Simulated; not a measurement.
# LuAl3Rh3CaB2, a composed functional: a self-consistent calculation at fixed positions

Program: an electronic-structure code (development build), plane waves with its own PAW datasets. The cell is a stack of two films. It was generated, and needn't be a real material.

## Input

Lengths are in Å, energies in eV and positions fractional. Keys for the starting density, mixing and convergence are left out.

```yaml
crystal:
  lattice:
    - [4.967965, -0.070462, -0.026683]
    - [-2.555425, 4.996752, -0.022212]
    - [-0.040918, -0.053772, 7.659524]
  atoms:
    - { symbol: Lu, position: [0.621072, 0.296694, 0.266291] }
    - { symbol: Al, position: [0.034027, 0.135012, 0.045767] }
    - { symbol: Al, position: [0.907351, 0.912364, 0.369234] }
    - { symbol: Al, position: [0.324928, 0.719202, 0.151309] }
    - { symbol: Rh, position: [0.808234, 0.07652, 0.589896] }
    - { symbol: Rh, position: [0.806106, 0.586338, 0.59898] }
    - { symbol: Rh, position: [0.285123, 0.547996, 0.611457] }
    - { symbol: Ca, position: [0.289195, 0.064329, 0.828638] }
    - { symbol: B, position: [0.636901, 0.753788, 0.831623] }
    - { symbol: B, position: [0.980456, 0.412828, 0.831655] }
kpoints:
  mp_grid: { grid: [4, 4, 3], shift: [0.0, 0.5, 0.0] }
magnetization:
  spin_polarized: false
scf:
  occupations: { method: methfessel_paxton, width: 0.0203 }
  lower_state_search: "off"
hamiltonian:
  pseudopotentials: { kind: paw }
  xc: { exchange: rpw86, correlation: vwn5 }
basis:
  ecutwfc: 420
```

## Result

- Free energy: -38242.9137 eV per cell, -3824.2914 eV per atom (its zero depends on the PAW datasets)
- Energy extrapolated to zero smearing: -38242.9138 eV per cell
- Valence electrons: 101
- k-points at the start of the run: 24
- Spin: not polarised

Electrons near each atom are the smooth valence density's integral over a sphere (radii in Å: Lu 1.40, Al 1.40, Rh 1.40, Ca 1.40, B 1.15). The spheres may overlap, only waves up to 11 Å⁻¹ are summed, and the values aren't ionic charges.

| Atom | Electrons |
|---|---|
| Lu 1 | 22.83 |
| Al 2 | 2.26 |
| Al 3 | 2.69 |
| Al 4 | 1.86 |
| Rh 5 | 16.50 |
| Rh 6 | 16.48 |
| Rh 7 | 16.40 |
| Ca 8 | 8.70 |
| B 9 | 2.45 |
| B 10 | 2.54 |

Long-wave Fourier components of the smooth valence density, as its integral over the cell times exp(-iG·r), in electrons:

| h k l | d, Å | Re | Im |
|---|---|---|---|
| 0 0 1 | 7.659 | -31.7 | 12.8 |
| 0 1 0 | 4.960 | -11.7 | -16.0 |
| 1 -1 0 | 4.493 | -6.98 | -7.65 |
| 1 0 0 | 4.391 | -7.24 | 20.2 |
| 0 1 -1 | 4.191 | 31.2 | -3.66 |
| 0 1 1 | 4.136 | -7.70 | -2.29 |
| 1 -1 -1 | 3.881 | 21.0 | -18.6 |
| 1 -1 1 | 3.869 | -19.1 | -0.65 |
| 1 0 -1 | 3.836 | -16.1 | -31.0 |
| 0 0 2 | 3.829 | -12.4 | -23.8 |
| 1 0 1 | 3.783 | 7.68 | 0.50 |
| 0 1 -2 | 3.052 | -6.17 | 3.77 |
| 0 1 2 | 3.010 | 10.8 | 29.4 |
| 1 -1 -2 | 2.919 | -9.11 | 20.4 |

This state isn't known to be the ground state.
